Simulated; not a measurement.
# Ni4Na8O8, PBE +U: a self-consistent calculation at fixed positions

Program: an electronic-structure code (development build), plane waves with its own PAW datasets. The cell matches entry 1528248 of the Crystallography Open Database, at 1.018 times its volume per atom.

## Input

Lengths are in Å, energies in eV and positions fractional. Keys for the starting density, mixing and convergence are left out.

```yaml
crystal:
  lattice:
    - [1.41837058, 5.10009848, -8.32915491]
    - [1.41837058, -5.10009848, 0.0]
    - [1.41837058, 5.10009848, 8.32915491]
  atoms:
    - { symbol: Ni, position: [0.06095, 0.8781, 0.06095] }
    - { symbol: Ni, position: [0.56095, 0.8781, 0.56095] }
    - { symbol: Ni, position: [0.18905, 0.1219, 0.68905] }
    - { symbol: Ni, position: [0.68905, 0.1219, 0.18905] }
    - { symbol: Na, position: [0.2735, 0.6056, 0.1209] }
    - { symbol: Na, position: [0.7735, 0.6056, 0.6209] }
    - { symbol: Na, position: [0.1291, 0.3944, 0.4765] }
    - { symbol: Na, position: [0.6291, 0.3944, 0.9765] }
    - { symbol: Na, position: [0.23925, 0.8521, 0.90865] }
    - { symbol: Na, position: [0.73925, 0.8521, 0.40865] }
    - { symbol: Na, position: [0.34135, 0.1479, 0.51075] }
    - { symbol: Na, position: [0.84135, 0.1479, 0.01075] }
    - { symbol: O, position: [0.4449, 0.5201, 0.035] }
    - { symbol: O, position: [0.9449, 0.5201, 0.535] }
    - { symbol: O, position: [0.215, 0.4799, 0.3051] }
    - { symbol: O, position: [0.715, 0.4799, 0.8051] }
    - { symbol: O, position: [0.43585, 0.7205, 0.84365] }
    - { symbol: O, position: [0.93585, 0.7205, 0.34365] }
    - { symbol: O, position: [0.40635, 0.2795, 0.31415] }
    - { symbol: O, position: [0.90635, 0.2795, 0.81415] }
kpoints:
  mp_grid: { grid: [4, 7, 4], shift: [0.5, 0.0, 0.5] }
magnetization:
  spin_polarized: true
scf:
  occupations: { method: fermi_dirac }
hamiltonian:
  pseudopotentials: { kind: paw }
  xc: pbe
  hubbard:
    projectors: all-electron-ortho-atomic
    sites: [{ species: Ni, l: d, u_eff: 5.36 }]
basis:
  ecutwfc: 420
```

## Result

- Free energy: -39786.1930 eV per cell, -1989.3096 eV per atom (its zero depends on the PAW datasets)
- Energy extrapolated to zero smearing: -39786.1930 eV per cell
- Valence electrons: 192
- k-points at the start of the run: 36
- Spin: collinear, with every site's spin moment under 0.01 μB

Electrons near each atom are the smooth valence density's integral over a sphere (radii in Å: Ni 1.38, Na 1.40, O 0.95). The spheres may overlap, only waves up to 11 Å⁻¹ are summed, and the values aren't ionic charges.

| Atom | Electrons |
|---|---|
| Ni 1 | 18.38 |
| Ni 2 | 18.38 |
| Ni 3 | 18.38 |
| Ni 4 | 18.38 |
| Na 5 | 8.48 |
| Na 6 | 8.48 |
| Na 7 | 8.48 |
| Na 8 | 8.48 |
| Na 9 | 8.43 |
| Na 10 | 8.43 |
| Na 11 | 8.43 |
| Na 12 | 8.43 |
| O 13 | 5.67 |
| O 14 | 5.67 |
| O 15 | 5.67 |
| O 16 | 5.67 |
| O 17 | 5.67 |
| O 18 | 5.67 |
| O 19 | 5.67 |
| O 20 | 5.67 |

Long-wave Fourier components of the smooth valence density, as its integral over the cell times exp(-iG·r), in electrons:

| h k l | d, Å | Re | Im |
|---|---|---|---|
| 1 -1 1 | 5.100 | 2.01 | 0.00 |
| 0 1 -2 | 4.349 | 2.76 | 41.9 |
| 2 -1 0 | 4.349 | -2.76 | -41.9 |
| 2 0 -2 | 4.165 | 52.7 | -2.97 |
| 1 1 -3 | 3.226 | 4.76 | 20.0 |
| 3 -1 -1 | 3.226 | 4.76 | 20.0 |
| 0 1 0 | 2.733 | 12.5 | 0.00 |
| 1 0 1 | 2.733 | 12.5 | 0.00 |
| 1 1 -1 | 2.597 | 22.4 | 19.1 |
| 0 0 2 | 2.597 | 22.4 | -19.1 |
| 1 -1 -1 | 2.597 | -22.4 | -19.1 |
| 2 0 0 | 2.597 | -22.4 | -19.1 |
| 2 -2 2 | 2.550 | -66.5 | 0.00 |
| 2 1 -4 | 2.438 | -5.74 | 92.3 |

This state isn't known to be the ground state.
